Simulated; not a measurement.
# Ga2Na2P4K4, PBE: a self-consistent calculation at fixed positions

Program: an electronic-structure code (development build), plane waves with its own PAW datasets. The cell is a slab in vacuum. It was generated, and needn't be a real material.

## Input

Lengths are in Å, energies in eV and positions fractional. Keys for the starting density, mixing and convergence are left out.

```yaml
crystal:
  lattice:
    - [6.491214, 0.0, 0.0]
    - [3.309608, 7.942862, 0.0]
    - [0.0, 0.0, 22.08461688]
  atoms:
    - { symbol: Ga, position: [0.522817, 0.961021, 0.4074741] }
    - { symbol: Ga, position: [0.603637, 0.810892, 0.53111546] }
    - { symbol: Na, position: [0.107157, 0.816234, 0.53293879] }
    - { symbol: Na, position: [0.028893, 0.962975, 0.40572166] }
    - { symbol: P, position: [0.771071, 0.883784, 0.61511671] }
    - { symbol: P, position: [0.526588, 0.582535, 0.57044471] }
    - { symbol: P, position: [0.840645, 0.731183, 0.44641675] }
    - { symbol: P, position: [0.297479, 0.040696, 0.49345321] }
    - { symbol: K, position: [0.452043, 0.591925, 0.42362961] }
    - { symbol: K, position: [0.681977, 0.186505, 0.51207558] }
    - { symbol: K, position: [0.082544, 0.337796, 0.38488329] }
    - { symbol: K, position: [0.054463, 0.444773, 0.54876284] }
kpoints:
  mp_grid: { grid: [3, 3, 1], shift: [0.5, 0.0, 0.0] }
magnetization:
  spin_polarized: false
scf:
  occupations: { method: methfessel_paxton, width: 0.1294 }
  lower_state_search: "off"
hamiltonian:
  pseudopotentials: { kind: paw }
  xc: pbe
efield:
  axis: 3
  dipole_correction: true
  amplitude: -0.064
basis:
  ecutwfc: 420
```

## Result

- Free energy: -19712.0298 eV per cell, -1642.6691 eV per atom (its zero depends on the PAW datasets)
- Energy extrapolated to zero smearing: -19712.0270 eV per cell
- Valence electrons: 100
- k-points at the start of the run: 5
- Spin: not polarised

Electrons near each atom are the smooth valence density's integral over a sphere (radii in Å: Ga 1.40, Na 1.40, P 1.39, K 1.40). The spheres may overlap, only waves up to 11 Å⁻¹ are summed, and the values aren't ionic charges.

| Atom | Electrons |
|---|---|
| Ga 1 | 12.03 |
| Ga 2 | 12.37 |
| Na 3 | 8.42 |
| Na 4 | 8.31 |
| P 5 | 4.12 |
| P 6 | 4.23 |
| P 7 | 4.51 |
| P 8 | 4.52 |
| K 9 | 7.85 |
| K 10 | 7.85 |
| K 11 | 7.82 |
| K 12 | 7.84 |

Long-wave Fourier components of the smooth valence density, as its integral over the cell times exp(-iG·r), in electrons:

| h k l | d, Å | Re | Im |
|---|---|---|---|
| 0 0 1 | 22.085 | -89.0 | -10.6 |
| 0 0 2 | 11.042 | 60.9 | 15.4 |
| 0 1 0 | 7.943 | 16.1 | 20.0 |
| 0 1 1 | 7.474 | -17.7 | -24.1 |
| 0 1 -1 | 7.474 | -10.5 | -13.5 |
| 0 0 3 | 7.362 | -27.4 | -11.4 |
| 0 1 2 | 6.448 | 14.3 | 24.6 |
| 0 1 -2 | 6.448 | 3.99 | 5.88 |
| 1 1 0 | 6.026 | -13.2 | -4.01 |
| 1 0 0 | 5.992 | -5.95 | 4.90 |
| 1 1 1 | 5.813 | 6.52 | 5.37 |
| 1 1 -1 | 5.813 | 15.0 | 1.49 |
| 1 0 1 | 5.783 | 0.90 | -4.33 |
| 1 0 -1 | 5.783 | 11.4 | -5.12 |

This state isn't known to be the ground state.
